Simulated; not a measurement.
# CdBr2, PBE: a self-consistent calculation at fixed positions

Program: an electronic-structure code (development build), plane waves with its own PAW datasets. The cell is a known structure type with other elements put in, at an estimated volume. It was generated, and needn't be a real material.

## Input

Lengths are in Å, energies in eV and positions fractional. Keys for the starting density, mixing and convergence are left out.

```yaml
crystal:
  lattice:
    - [0.0, 3.322947, 3.322947]
    - [3.322947, 0.0, 3.322947]
    - [3.322947, 3.322947, 0.0]
  atoms:
    - { symbol: Cd, position: [0.0, 0.0, 0.0] }
    - { symbol: Br, position: [0.25, 0.25, 0.25] }
    - { symbol: Br, position: [0.75, 0.75, 0.75] }
kpoints:
  mp_grid: { grid: [5, 5, 5], shift: [0.0, 0.0, 0.0] }
magnetization:
  spin_polarized: false
scf:
  occupations: { method: fermi_dirac, width: 0.0224 }
  lower_state_search: "off"
hamiltonian:
  pseudopotentials: { kind: paw }
  xc: pbe
basis:
  ecutwfc: 420
```

## Result

- Free energy: -13822.2509 eV per cell, -4607.4170 eV per atom (its zero depends on the PAW datasets)
- Energy extrapolated to zero smearing: -13822.2509 eV per cell
- Valence electrons: 34
- k-points at the start of the run: 10
- Spin: not polarised

Electrons near each atom are the smooth valence density's integral over a sphere (radii in Å: Cd 1.40, Br 1.40). The spheres may overlap, only waves up to 11 Å⁻¹ are summed, and the values aren't ionic charges.

| Atom | Electrons |
|---|---|
| Cd 1 | 18.52 |
| Br 2 | 6.14 |
| Br 3 | 6.14 |

Long-wave Fourier components of the smooth valence density, as its integral over the cell times exp(-iG·r), in electrons:

| h k l | d, Å | Re | Im |
|---|---|---|---|
| 0 0 1 | 3.837 | 15.3 | 0.00 |
| 0 1 0 | 3.837 | 15.3 | 0.00 |
| 1 0 0 | 3.837 | 15.3 | 0.00 |
| 1 1 1 | 3.837 | 15.3 | 0.00 |
| 0 1 1 | 3.323 | 7.42 | 0.00 |
| 1 0 1 | 3.323 | 7.42 | 0.00 |
| 1 1 0 | 3.323 | 7.42 | 0.00 |
| 0 1 -1 | 2.350 | 14.2 | 0.00 |
| 1 0 -1 | 2.350 | 14.2 | 0.00 |
| 1 1 2 | 2.350 | 14.2 | 0.00 |
| 1 2 1 | 2.350 | 14.2 | 0.00 |
| 1 -1 0 | 2.350 | 14.2 | 0.00 |
| 2 1 1 | 2.350 | 14.2 | 0.00 |
| 0 1 2 | 2.004 | 9.29 | 0.00 |

This state isn't known to be the ground state.
